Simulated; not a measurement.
# Ga2YIr3, a composed functional: a self-consistent calculation at fixed positions

Program: an electronic-structure code (development build), plane waves with its own PAW datasets. The cell is a known structure type with other elements put in, then strained and with its atoms displaced. It was generated, and needn't be a real material.

## Input

Lengths are in Å, energies in eV and positions fractional. Keys for the starting density, mixing and convergence are left out.

```yaml
crystal:
  lattice:
    - [3.052446, 5.197198, -0.055088]
    - [2.815655, -5.060334, -0.065719]
    - [0.091119, -0.002988, -3.343612]
  atoms:
    - { symbol: Ga, position: [0.32834, 0.662129, 0.993524] }
    - { symbol: Ga, position: [0.665724, 0.332987, 0.997725] }
    - { symbol: "Y", position: [0.992047, 0.999626, 0.997891] }
    - { symbol: Ir, position: [0.497497, 0.999889, 0.486945] }
    - { symbol: Ir, position: [0.006505, 0.507082, 0.517119] }
    - { symbol: Ir, position: [0.497224, 0.498832, 0.499509] }
kpoints:
  mp_grid: { grid: [4, 4, 5], shift: [0.5, 0.5, 0.0] }
magnetization:
  spin_polarized: false
scf:
  occupations: { method: methfessel_paxton, width: 0.0111 }
  lower_state_search: "off"
hamiltonian:
  pseudopotentials: { kind: paw }
  xc: { exchange: rpw86, correlation: lyp }
basis:
  ecutwfc: 420
```

## Result

- Free energy: -47508.1521 eV per cell, -7918.0254 eV per atom (its zero depends on the PAW datasets)
- Energy extrapolated to zero smearing: -47508.1522 eV per cell
- Valence electrons: 88
- k-points at the start of the run: 40
- Spin: not polarised

Electrons near each atom are the smooth valence density's integral over a sphere (radii in Å: Ga 1.40, Y 1.40, Ir 1.40). The spheres may overlap, only waves up to 11 Å⁻¹ are summed, and the values aren't ionic charges.

| Atom | Electrons |
|---|---|
| Ga 1 | 13.26 |
| Ga 2 | 13.19 |
| Y 3 | 8.75 |
| Ir 4 | 16.27 |
| Ir 5 | 16.21 |
| Ir 6 | 16.21 |

Long-wave Fourier components of the smooth valence density, as its integral over the cell times exp(-iG·r), in electrons:

| h k l | d, Å | Re | Im |
|---|---|---|---|
| 1 0 0 | 5.191 | -17.0 | -0.84 |
| 1 -1 0 | 5.125 | -17.2 | 0.23 |
| 0 1 0 | 4.987 | -17.3 | 0.37 |
| 0 0 1 | 3.341 | -7.87 | 0.86 |
| 2 -1 0 | 3.013 | 13.2 | 1.32 |
| 1 1 0 | 2.929 | 13.2 | 1.80 |
| 1 -2 0 | 2.893 | 13.0 | 0.30 |
| 1 0 1 | 2.863 | 6.00 | 2.49 |
| 0 1 1 | 2.832 | 4.92 | -2.46 |
| 1 -1 -1 | 2.803 | 5.43 | 0.72 |
| 1 -1 1 | 2.794 | 4.97 | -0.18 |
| 1 0 -1 | 2.759 | 5.09 | -0.86 |
| 0 1 -1 | 2.723 | 4.95 | 1.42 |
| 2 0 0 | 2.595 | 21.0 | -0.04 |

This state isn't known to be the ground state.
